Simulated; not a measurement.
# BrSMgZnAg2, r2SCAN: a self-consistent calculation at fixed positions

Program: an electronic-structure code (development build), plane waves with its own PAW datasets. The cell is a stack of two films. It was generated, and needn't be a real material.

## Input

Lengths are in Å, energies in eV and positions fractional. Keys for the starting density, mixing and convergence are left out.

```yaml
crystal:
  lattice:
    - [4.326468, -0.041424, -0.091336]
    - [-0.041424, 4.312506, -0.034081]
    - [-0.134555, -0.050207, 6.376785]
  atoms:
    - { symbol: Br, position: [0.278014, 0.086603, 0.318822] }
    - { symbol: S, position: [0.810884, 0.09172, 0.110135] }
    - { symbol: Mg, position: [0.459794, 0.292223, 0.831265] }
    - { symbol: Zn, position: [0.937034, 0.823395, 0.83923] }
    - { symbol: Ag, position: [0.485679, 0.804339, 0.551347] }
    - { symbol: Ag, position: [0.954766, 0.325911, 0.56295] }
kpoints:
  mp_grid: { grid: [4, 4, 3], shift: [0.5, 0.5, 0.5] }
magnetization:
  spin_polarized: false
scf:
  occupations: { method: methfessel_paxton, width: 0.1995 }
  lower_state_search: "off"
hamiltonian:
  pseudopotentials: { kind: paw }
  xc: r2scan
basis:
  ecutwfc: 500
```

## Result

- Free energy: -24156.0647 eV per cell, -4026.0108 eV per atom (its zero depends on the PAW datasets)
- Energy extrapolated to zero smearing: -24156.0652 eV per cell
- Valence electrons: 73
- k-points at the start of the run: 24
- Spin: not polarised

Electrons near each atom are the smooth valence density's integral over a sphere (radii in Å: Br 1.40, S 1.32, Mg 1.40, Zn 1.40, Ag 1.40). The spheres may overlap, only waves up to 11 Å⁻¹ are summed, and the values aren't ionic charges.

| Atom | Electrons |
|---|---|
| Br 1 | 6.71 |
| S 2 | 5.49 |
| Mg 3 | 8.98 |
| Zn 4 | 11.43 |
| Ag 5 | 18.48 |
| Ag 6 | 18.21 |

Long-wave Fourier components of the smooth valence density, as its integral over the cell times exp(-iG·r), in electrons:

| h k l | d, Å | Re | Im |
|---|---|---|---|
| 0 0 1 | 6.372 | -20.5 | 20.8 |
| 1 0 0 | 4.323 | 1.45 | 4.16 |
| 0 1 0 | 4.311 | 7.64 | -2.67 |
| 1 0 -1 | 3.650 | 6.88 | 1.26 |
| 0 1 -1 | 3.598 | 6.52 | 3.14 |
| 0 1 1 | 3.544 | 0.74 | -4.81 |
| 1 0 1 | 3.509 | -0.76 | 3.80 |
| 0 0 2 | 3.186 | 10.5 | -3.89 |
| 1 -1 0 | 3.083 | -3.82 | 9.15 |
| 1 1 0 | 3.023 | -4.71 | -9.84 |
| 1 -1 -1 | 2.796 | 14.3 | -24.0 |
| 1 1 -1 | 2.776 | 12.7 | 32.0 |
| 1 -1 1 | 2.755 | 18.5 | -18.3 |
| 1 1 1 | 2.689 | 1.81 | 29.2 |

This state isn't known to be the ground state.
